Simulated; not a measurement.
# Cd2Ge2Li4S8, PBE: a self-consistent calculation at fixed positions

Program: an electronic-structure code (development build), plane waves with its own PAW datasets. The cell is disordered. It was generated, and needn't be a real material.

## Input

Lengths are in Å, energies in eV and positions fractional. Keys for the starting density, mixing and convergence are left out.

```yaml
crystal:
  lattice:
    - [8.369192, -0.860567, -0.249023]
    - [-0.028251, 5.618299, 0.569893]
    - [-1.705584, 0.082654, 7.466231]
  atoms:
    - { symbol: Cd, position: [0.342195, 0.596237, 0.588359] }
    - { symbol: Cd, position: [0.073559, 0.433076, 0.206332] }
    - { symbol: Ge, position: [0.476297, 0.791856, 0.947947] }
    - { symbol: Ge, position: [0.975615, 0.687779, 0.47741] }
    - { symbol: Li, position: [0.491324, 0.906016, 0.307595] }
    - { symbol: Li, position: [0.224437, 0.077548, 0.592335] }
    - { symbol: Li, position: [0.314291, 0.247492, 0.990897] }
    - { symbol: Li, position: [0.120163, 0.710564, 0.856055] }
    - { symbol: S, position: [0.733185, 0.526369, 0.19236] }
    - { symbol: S, position: [0.478987, 0.392249, 0.333688] }
    - { symbol: S, position: [0.808194, 0.038332, 0.254038] }
    - { symbol: S, position: [0.993382, 0.218352, 0.756379] }
    - { symbol: S, position: [0.69018, 0.633865, 0.592048] }
    - { symbol: S, position: [0.788207, 0.866849, 0.896759] }
    - { symbol: S, position: [0.676606, 0.147992, 0.601141] }
    - { symbol: S, position: [0.070751, 0.946693, 0.135266] }
kpoints:
  mp_grid: { grid: [3, 3, 3], shift: [0.0, 0.0, 0.0] }
magnetization:
  spin_polarized: false
scf:
  occupations: { method: fermi_dirac }
  lower_state_search: "off"
hamiltonian:
  pseudopotentials: { kind: paw }
  xc: pbe
basis:
  ecutwfc: 420
```

## Result

- Free energy: -33131.1354 eV per cell, -2070.6960 eV per atom (its zero depends on the PAW datasets)
- Energy extrapolated to zero smearing: -33130.9841 eV per cell
- Valence electrons: 128
- k-points at the start of the run: 14
- Spin: not polarised

Electrons near each atom are the smooth valence density's integral over a sphere (radii in Å: Cd 1.40, Ge 1.40, Li 1.40, S 1.32). The spheres may overlap, only waves up to 11 Å⁻¹ are summed, and the values aren't ionic charges.

| Atom | Electrons |
|---|---|
| Cd 1 | 18.63 |
| Cd 2 | 18.55 |
| Ge 3 | 12.51 |
| Ge 4 | 12.51 |
| Li 5 | 2.48 |
| Li 6 | 2.41 |
| Li 7 | 2.42 |
| Li 8 | 2.44 |
| S 9 | 5.00 |
| S 10 | 5.08 |
| S 11 | 5.00 |
| S 12 | 5.04 |
| S 13 | 5.03 |
| S 14 | 4.96 |
| S 15 | 4.95 |
| S 16 | 5.10 |

Long-wave Fourier components of the smooth valence density, as the integral over the cell of the density times exp(-iG·r), in electrons:

| h k l | d, Å | Re | Im |
|---|---|---|---|
| 1 0 0 | 8.117 | 8.33 | -8.46 |
| 0 0 1 | 7.386 | -11.8 | -8.75 |
| 1 0 -1 | 6.271 | -3.62 | 22.1 |
| 0 1 0 | 5.592 | -23.8 | 22.8 |
| 1 0 1 | 4.904 | 0.89 | -15.9 |
| 1 -1 0 | 4.800 | -6.24 | 26.9 |
| 0 1 1 | 4.655 | 5.05 | 4.53 |
| 1 -1 -1 | 4.495 | 6.75 | 4.23 |
| 1 1 0 | 4.432 | -3.99 | 5.65 |
| 0 1 -1 | 4.285 | 28.9 | -15.0 |
| 2 0 0 | 4.059 | 18.0 | 3.52 |
| 2 0 -1 | 3.988 | 22.8 | 1.16 |
| 1 1 -1 | 3.913 | -16.8 | -38.8 |
| 1 0 -2 | 3.718 | -5.89 | 1.39 |

This state isn't known to be the ground state.
